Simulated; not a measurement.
# Mn4O8Li2, PBE +U: a self-consistent calculation at fixed positions

Program: an electronic-structure code (development build), plane waves with its own PAW datasets. The cell is a known structure type with other elements put in, at an estimated volume. It was generated, and needn't be a real material.

## Input

Lengths are in Å, energies in eV and positions fractional. Keys for the starting density, mixing and convergence are left out.

```yaml
crystal:
  lattice:
    - [0.0, 4.15075111, 4.15075111]
    - [4.15075111, 0.0, 4.15075111]
    - [4.15075111, 4.15075111, 0.0]
  atoms:
    - { symbol: Mn, position: [0.5, 0.5, 0.5] }
    - { symbol: Mn, position: [0.0, 0.5, 0.5] }
    - { symbol: Mn, position: [0.5, 0.5, 0.0] }
    - { symbol: Mn, position: [0.5, 0.0, 0.5] }
    - { symbol: O, position: [0.26147, 0.26147, 0.26147] }
    - { symbol: O, position: [0.28441, 0.73853, 0.73853] }
    - { symbol: O, position: [0.26147, 0.26147, 0.71559] }
    - { symbol: O, position: [0.73853, 0.28441, 0.73853] }
    - { symbol: O, position: [0.71559, 0.26147, 0.26147] }
    - { symbol: O, position: [0.73853, 0.73853, 0.73853] }
    - { symbol: O, position: [0.26147, 0.71559, 0.26147] }
    - { symbol: O, position: [0.73853, 0.73853, 0.28441] }
    - { symbol: Li, position: [0.125, 0.125, 0.125] }
    - { symbol: Li, position: [0.875, 0.875, 0.875] }
kpoints:
  mp_grid: { grid: [4, 4, 4], shift: [0.0, 0.0, 0.0] }
magnetization:
  spin_polarized: true
scf:
  occupations: { method: fermi_dirac }
hamiltonian:
  pseudopotentials: { kind: paw }
  xc: pbe
  hubbard:
    projectors: all-electron-ortho-atomic
    sites: [{ species: Mn, l: d, u_eff: 5.77 }]
basis:
  ecutwfc: 420
```

## Result

- Free energy: -20537.6042 eV per cell, -1466.9717 eV per atom (its zero depends on the PAW datasets)
- Energy extrapolated to zero smearing: -20537.4931 eV per cell
- Valence electrons: 114
- k-points at the start of the run: 8
- Spin: collinear
- Total spin moment of the cell: about 14.0 μB

Electrons near each atom are the smooth valence density's integral over a sphere (radii in Å: Mn 1.40, O 0.95, Li 1.40). The spheres may overlap, only waves up to 11 Å⁻¹ are summed, and the values aren't ionic charges. The spin moments are the program's own, from other spheres that don't overlap.

| Atom | Electrons | Spin moment, μB |
|---|---|---|
| Mn 1 | 15.14 | 3.42 |
| Mn 2 | 15.14 | 3.42 |
| Mn 3 | 15.14 | 3.42 |
| Mn 4 | 15.14 | 3.42 |
| O 5 | 5.70 | -0.21 |
| O 6 | 5.70 | -0.21 |
| O 7 | 5.70 | -0.21 |
| O 8 | 5.70 | -0.21 |
| O 9 | 5.70 | -0.21 |
| O 10 | 5.70 | -0.21 |
| O 11 | 5.70 | -0.21 |
| O 12 | 5.70 | -0.21 |
| Li 13 | 3.57 | 0.00 |
| Li 14 | 3.57 | 0.00 |

Long-wave Fourier components of the smooth valence density, as its integral over the cell times exp(-iG·r), in electrons:

| h k l | d, Å | Re | Im |
|---|---|---|---|
| 0 0 1 | 4.793 | -26.3 | 0.00 |
| 0 1 0 | 4.793 | -26.3 | 0.00 |
| 1 0 0 | 4.793 | -26.3 | 0.00 |
| 1 1 1 | 4.793 | 26.3 | 0.00 |
| 0 1 -1 | 2.935 | 4.53 | 0.00 |
| 1 0 -1 | 2.935 | 4.53 | 0.00 |
| 1 1 2 | 2.935 | -4.53 | 0.00 |
| 1 2 1 | 2.935 | -4.53 | 0.00 |
| 1 -1 0 | 2.935 | 4.53 | 0.00 |
| 2 1 1 | 2.935 | -4.53 | 0.00 |
| 0 1 2 | 2.503 | -19.4 | 0.00 |
| 0 2 1 | 2.503 | -19.4 | 0.00 |
| 1 0 2 | 2.503 | -19.4 | 0.00 |
| 1 1 -1 | 2.503 | 19.4 | 0.00 |

This state isn't known to be the ground state.
